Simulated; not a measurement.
# Ca2O6Mn2, PBE: a self-consistent calculation at fixed positions

Program: an electronic-structure code (development build), plane waves with its own PAW datasets. The cell is a known structure type with other elements put in, at an estimated volume. It was generated, and needn't be a real material.

## Input

Lengths are in Å, energies in eV and positions fractional. Keys for the starting density, mixing and convergence are left out.

```yaml
crystal:
  lattice:
    - [0.0, 3.69572898, 3.69572898]
    - [3.69572898, 0.0, 3.69572898]
    - [3.69572898, 3.69572898, 0.0]
  atoms:
    - { symbol: Ca, position: [0.0, 0.0, 0.0] }
    - { symbol: O, position: [0.0, 0.0, 0.5] }
    - { symbol: O, position: [0.5, 0.5, 0.0] }
    - { symbol: O, position: [0.5, 0.0, 0.0] }
    - { symbol: O, position: [0.0, 0.5, 0.5] }
    - { symbol: O, position: [0.5, 0.0, 0.5] }
    - { symbol: O, position: [0.0, 0.5, 0.0] }
    - { symbol: Ca, position: [0.5, 0.5, 0.5] }
    - { symbol: Mn, position: [0.25, 0.25, 0.25] }
    - { symbol: Mn, position: [0.75, 0.75, 0.75] }
kpoints:
  mp_grid: { grid: [4, 4, 4], shift: [0.0, 0.0, 0.0] }
magnetization:
  spin_polarized: false
scf:
  occupations: { method: fermi_dirac }
hamiltonian:
  pseudopotentials: { kind: paw }
  xc: pbe
basis:
  ecutwfc: 420
```

## Result

- Free energy: -14841.7601 eV per cell, -1484.1760 eV per atom (its zero depends on the PAW datasets)
- Energy extrapolated to zero smearing: -14841.5865 eV per cell
- Valence electrons: 86
- k-points at the start of the run: 8
- Spin: not polarised

Electrons near each atom are the smooth valence density's integral over a sphere (radii in Å: Ca 1.40, O 0.95, Mn 1.40). The spheres may overlap, only waves up to 11 Å⁻¹ are summed, and the values aren't ionic charges.

| Atom | Electrons |
|---|---|
| Ca 1 | 8.46 |
| O 2 | 5.76 |
| O 3 | 5.76 |
| O 4 | 5.76 |
| O 5 | 5.76 |
| O 6 | 5.76 |
| O 7 | 5.76 |
| Ca 8 | 8.46 |
| Mn 9 | 16.55 |
| Mn 10 | 16.55 |

Long-wave Fourier components of the smooth valence density, as its integral over the cell times exp(-iG·r), in electrons:

| h k l | d, Å | Re | Im |
|---|---|---|---|
| 0 1 1 | 3.696 | -19.7 | 0.00 |
| 1 0 1 | 3.696 | -19.7 | 0.00 |
| 1 1 0 | 3.696 | -19.7 | 0.00 |
| 1 2 1 | 2.613 | 20.4 | 0.00 |
| 2 1 1 | 2.613 | 20.4 | 0.00 |
| 1 1 2 | 2.613 | 20.4 | 0.00 |
| 1 -1 0 | 2.613 | 20.4 | 0.00 |
| 0 1 -1 | 2.613 | 20.4 | 0.00 |
| 1 0 -1 | 2.613 | 20.4 | 0.00 |
| 2 2 2 | 2.134 | 11.8 | 0.00 |
| 0 2 0 | 2.134 | 11.8 | 0.00 |
| 2 0 0 | 2.134 | 11.8 | 0.00 |
| 0 0 2 | 2.134 | 11.8 | 0.00 |
| 0 2 2 | 1.848 | 35.9 | 0.00 |

This state isn't known to be the ground state.
